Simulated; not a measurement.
# YbP, PBE +U: a self-consistent calculation at fixed positions

Program: an electronic-structure code (development build), plane waves with its own PAW datasets. The cell is strained, with displaced atoms. It was generated, and needn't be a real material.

## Input

Lengths are in Å, energies in eV and positions fractional. Keys for the starting density, mixing and convergence are left out.

```yaml
crystal:
  lattice:
    - [-0.019207, 2.754028, 2.758997]
    - [2.606869, -0.009236, 2.749026]
    - [2.606448, 2.743636, -0.008815]
  atoms:
    - { symbol: Yb, position: [0.529854, 0.455615, 0.494865], spin: 1.0 }
    - { symbol: P, position: [0.02211, 0.040168, 0.996296], spin: 0.0 }
kpoints:
  mp_grid: { grid: [6, 6, 6], shift: [0.0, 0.5, 0.5] }
magnetization:
  spin_polarized: true
scf:
  occupations: { method: cold, width: 0.0799 }
hamiltonian:
  pseudopotentials: { kind: paw }
  xc: pbe
  hubbard:
    projectors: all-electron-ortho-atomic
    sites: [{ species: Yb, l: f, u_eff: 7.23 }]
basis:
  ecutwfc: 420
```

## Result

- Free energy: -14551.4787 eV per cell, -7275.7393 eV per atom (its zero depends on the PAW datasets)
- Energy extrapolated to zero smearing: -14551.4787 eV per cell
- Valence electrons: 29
- k-points at the start of the run: 108
- Spin: collinear
- Total spin moment of the cell: about 1.0 μB

Electrons near each atom are the smooth valence density's integral over a sphere (radii in Å: Yb 1.40, P 1.39). The spheres may overlap, only waves up to 11 Å⁻¹ are summed, and the values aren't ionic charges. The spin moments are the program's own, from other spheres that don't overlap.

| Atom | Electrons | Spin moment, μB |
|---|---|---|
| Yb 1 | 22.13 | 0.98 |
| P 2 | 4.87 | 0.00 |

Eigenvalues of the Hubbard occupation matrices (spin up; spin down):

- Yb 1 4f: 1.00 1.00 1.00 1.00 1.00 1.00 1.00; 0.03 1.00 1.00 1.00 1.00 1.00 1.00

Long-wave Fourier components of the smooth valence density, as its integral over the cell times exp(-iG·r), in electrons:

| h k l | d, Å | Re | Im |
|---|---|---|---|
| 1 0 0 | 3.141 | -14.4 | 2.83 |
| 0 1 0 | 3.126 | -14.0 | -5.14 |
| 0 0 1 | 3.125 | -14.6 | -0.49 |
| 1 1 1 | 3.111 | -14.6 | -2.81 |
| 1 1 0 | 2.758 | 16.7 | 0.79 |
| 1 0 1 | 2.753 | 16.7 | -2.56 |
| 0 1 1 | 2.616 | 15.3 | 4.18 |
| 2 1 1 | 1.949 | 11.6 | -0.85 |
| 0 1 -1 | 1.948 | 11.3 | 2.70 |
| 1 0 -1 | 1.905 | 10.9 | -2.41 |
| 1 -1 0 | 1.903 | 10.0 | -4.93 |
| 1 2 1 | 1.892 | 10.2 | 4.18 |
| 1 1 2 | 1.890 | 11.0 | 1.63 |
| 2 1 0 | 1.659 | -9.33 | 0.96 |

This state isn't known to be the ground state.
